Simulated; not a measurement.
# Ba2Cr2S3, PBE: a self-consistent calculation at fixed positions

Program: an electronic-structure code (development build), plane waves with its own PAW datasets. The cell is a crystal's, with a point defect. It was generated, and needn't be a real material.

## Input

Lengths are in Å, energies in eV and positions fractional. Keys for the starting density, mixing and convergence are left out.

```yaml
crystal:
  lattice:
    - [4.280341, 0.093008, 0.008486]
    - [0.10466, 4.704759, 0.113868]
    - [0.018808, 0.224271, 9.472264]
  atoms:
    - { symbol: Ba, position: [0.264709, 0.75294, 0.328806] }
    - { symbol: Ba, position: [0.764018, 0.243085, 0.678339] }
    - { symbol: Cr, position: [0.74825, 0.246821, 0.082487], spin: 3.0 }
    - { symbol: Cr, position: [0.26378, 0.735303, 0.913337], spin: -3.0 }
    - { symbol: S, position: [0.735307, 0.757069, 0.062815] }
    - { symbol: S, position: [0.243273, 0.270625, 0.940802] }
    - { symbol: S, position: [0.257583, 0.754146, 0.655957] }
kpoints:
  mp_grid: { grid: [4, 4, 2], shift: [0.0, 0.0, 0.0] }
magnetization:
  spin_polarized: true
  magnetic_field: 22.46
scf:
  occupations: { method: fermi_dirac }
hamiltonian:
  pseudopotentials: { kind: paw }
  xc: pbe
basis:
  ecutwfc: 420
```

## Result

- Free energy: -21367.0132 eV per cell, -3052.4305 eV per atom (its zero depends on the PAW datasets)
- Energy extrapolated to zero smearing: -21366.9649 eV per cell
- Valence electrons: 66
- k-points at the start of the run: 20
- Spin: collinear
- Total spin moment of the cell: about 0.1 μB

Electrons near each atom are the smooth valence density's integral over a sphere (radii in Å: Ba 1.40, Cr 1.40, S 1.32). The spheres may overlap, only waves up to 11 Å⁻¹ are summed, and the values aren't ionic charges. The spin moments are the program's own, from other spheres that don't overlap.

| Atom | Electrons | Spin moment, μB |
|---|---|---|
| Ba 1 | 7.34 | -0.02 |
| Ba 2 | 7.37 | -0.02 |
| Cr 3 | 13.18 | 3.25 |
| Cr 4 | 13.33 | -2.96 |
| S 5 | 5.49 | 0.00 |
| S 6 | 5.54 | 0.01 |
| S 7 | 5.38 | 0.01 |

Long-wave Fourier components of the smooth valence density, as its integral over the cell times exp(-iG·r), in electrons:

| h k l | d, Å | Re | Im |
|---|---|---|---|
| 0 0 1 | 9.464 | 22.2 | 5.00 |
| 0 0 2 | 4.732 | 8.66 | -3.70 |
| 0 1 0 | 4.697 | -0.71 | 4.29 |
| 0 1 1 | 4.290 | -3.20 | -3.43 |
| 1 0 0 | 4.277 | -1.53 | -4.05 |
| 0 1 -1 | 4.130 | 0.91 | -1.93 |
| 1 0 1 | 3.901 | 7.13 | 2.89 |
| 1 0 -1 | 3.894 | -9.04 | 2.03 |
| 0 1 2 | 3.416 | -17.6 | -3.01 |
| 0 1 -2 | 3.257 | 15.7 | 0.18 |
| 1 1 0 | 3.234 | 24.5 | -0.35 |
| 1 0 2 | 3.177 | 23.8 | 0.32 |
| 1 0 -2 | 3.169 | -24.8 | 1.90 |
| 0 0 3 | 3.155 | 12.2 | 0.13 |

This state isn't known to be the ground state.
